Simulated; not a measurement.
# KBr, PBE: a self-consistent calculation at fixed positions

Program: an electronic-structure code (development build), plane waves with its own PAW datasets. The cell is a known structure type with other elements put in, then strained and with its atoms displaced. It was generated, and needn't be a real material.

## Input

Lengths are in Å, energies in eV and positions fractional. Keys for the starting density, mixing and convergence are left out.

```yaml
crystal:
  lattice:
    - [-0.019322, 3.1266, 3.084979]
    - [3.338962, -0.100415, 3.166071]
    - [3.273819, 3.14255, -0.035273]
  atoms:
    - { symbol: K, position: [0.99666, 0.949314, 0.071147] }
    - { symbol: Br, position: [0.438739, 0.523348, 0.496685] }
kpoints:
  mp_grid: { grid: [5, 5, 5], shift: [0.5, 0.5, 0.0] }
magnetization:
  spin_polarized: false
scf:
  occupations: { method: fermi_dirac }
  lower_state_search: "off"
hamiltonian:
  pseudopotentials: { kind: paw }
  xc: pbe
basis:
  ecutwfc: 420
```

## Result

- Free energy: -4324.2029 eV per cell, -2162.1014 eV per atom (its zero depends on the PAW datasets)
- Energy extrapolated to zero smearing: -4324.2029 eV per cell
- Valence electrons: 16
- k-points at the start of the run: 63
- Spin: not polarised

Electrons near each atom are the smooth valence density's integral over a sphere (radii in Å: K 1.40, Br 1.40). The spheres may overlap, only waves up to 11 Å⁻¹ are summed, and the values aren't ionic charges.

| Atom | Electrons |
|---|---|
| K 1 | 7.89 |
| Br 2 | 6.15 |

Long-wave Fourier components of the smooth valence density, as its integral over the cell times exp(-iG·r), in electrons:

| h k l | d, Å | Re | Im |
|---|---|---|---|
| 0 1 0 | 3.805 | 1.63 | 2.51 |
| 0 0 1 | 3.706 | 1.34 | -2.66 |
| 1 0 0 | 3.675 | 2.22 | -1.37 |
| 1 1 1 | 3.648 | 2.04 | -1.65 |
| 0 1 1 | 3.315 | 8.91 | -1.14 |
| 1 0 1 | 3.182 | 7.82 | -0.90 |
| 1 1 0 | 3.141 | 8.05 | 2.50 |
| 1 -1 0 | 2.326 | 4.88 | -0.35 |
| 1 2 1 | 2.296 | 5.03 | 0.93 |
| 0 1 -1 | 2.278 | 3.98 | 2.30 |
| 1 1 2 | 2.267 | 4.39 | -1.54 |
| 1 0 -1 | 2.265 | 4.50 | 2.12 |
| 2 1 1 | 2.196 | 4.39 | 0.41 |
| 0 2 1 | 2.011 | 2.21 | 0.77 |

This state isn't known to be the ground state.
